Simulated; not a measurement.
# Rb2NaTiF6, LDA +U: a self-consistent calculation at fixed positions

Program: an electronic-structure code (development build), plane waves with its own PAW datasets. The cell is a known structure type with other elements put in, at an estimated volume. It was generated, and needn't be a real material.

## Input

Lengths are in Å, energies in eV and positions fractional. Keys for the starting density, mixing and convergence are left out.

```yaml
crystal:
  lattice:
    - [0.0, 4.17208209, 4.17208209]
    - [4.17208209, 0.0, 4.17208209]
    - [4.17208209, 4.17208209, 0.0]
  atoms:
    - { symbol: Rb, position: [0.25, 0.25, 0.25] }
    - { symbol: Rb, position: [0.75, 0.75, 0.75] }
    - { symbol: Na, position: [0.5, 0.5, 0.5] }
    - { symbol: Ti, position: [0.0, 0.0, 0.0] }
    - { symbol: F, position: [0.77, 0.23, 0.23] }
    - { symbol: F, position: [0.23, 0.77, 0.23] }
    - { symbol: F, position: [0.23, 0.77, 0.77] }
    - { symbol: F, position: [0.77, 0.23, 0.77] }
    - { symbol: F, position: [0.23, 0.23, 0.77] }
    - { symbol: F, position: [0.77, 0.77, 0.23] }
kpoints:
  mp_grid: { grid: [4, 4, 4], shift: [0.0, 0.0, 0.0] }
magnetization:
  spin_polarized: true
scf:
  occupations: { method: fermi_dirac, width: 0.0415 }
hamiltonian:
  pseudopotentials: { kind: paw }
  xc: lda
  hubbard:
    projectors: all-electron-ortho-atomic
    sites:
      - { species: Ti, l: d, u_eff: 4.61 }
      - { species: F, l: p, u_eff: 0.0 }
    v: [{ species: [Ti, F], l: [d, p], v: 1.47, r_cut: 2.303 }]
basis:
  ecutwfc: 420
```

## Result

- Free energy: -15033.9025 eV per cell, -1503.3903 eV per atom (its zero depends on the PAW datasets)
- Energy extrapolated to zero smearing: -15033.9025 eV per cell
- Valence electrons: 81
- k-points at the start of the run: 36 (the crystal's symmetry wasn't imposed)
- Spin: collinear
- Total spin moment of the cell: about 1.0 μB

Electrons near each atom are the smooth valence density's integral over a sphere (radii in Å: Rb 1.40, Na 1.40, Ti 1.40, F 0.96). The spheres may overlap, only waves up to 11 Å⁻¹ are summed, and the values aren't ionic charges. The spin moments are the program's own, from other spheres that don't overlap.

| Atom | Electrons | Spin moment, μB |
|---|---|---|
| Rb 1 | 7.47 | 0.00 |
| Rb 2 | 7.47 | 0.00 |
| Na 3 | 8.53 | 0.00 |
| Ti 4 | 12.17 | 0.68 |
| F 5 | 6.73 | 0.01 |
| F 6 | 6.72 | 0.00 |
| F 7 | 6.73 | 0.01 |
| F 8 | 6.72 | 0.00 |
| F 9 | 6.72 | 0.00 |
| F 10 | 6.72 | 0.00 |

Long-wave Fourier components of the smooth valence density, as its integral over the cell times exp(-iG·r), in electrons:

| h k l | d, Å | Re | Im |
|---|---|---|---|
| 0 0 1 | 4.817 | 6.51 | 0.00 |
| 0 1 0 | 4.817 | 6.51 | 0.00 |
| 1 0 0 | 4.817 | 6.54 | 0.00 |
| 1 1 1 | 4.817 | 6.54 | 0.00 |
| 0 1 1 | 4.172 | 17.5 | 0.00 |
| 1 0 1 | 4.172 | 17.6 | 0.00 |
| 1 1 0 | 4.172 | 17.6 | 0.00 |
| 0 1 -1 | 2.950 | 11.6 | 0.00 |
| 1 0 -1 | 2.950 | 11.7 | 0.00 |
| 1 1 2 | 2.950 | 11.7 | 0.00 |
| 1 2 1 | 2.950 | 11.7 | 0.00 |
| 1 -1 0 | 2.950 | 11.7 | 0.00 |
| 2 1 1 | 2.950 | 11.8 | 0.00 |
| 0 1 2 | 2.516 | -1.12 | 0.00 |

This state isn't known to be the ground state.
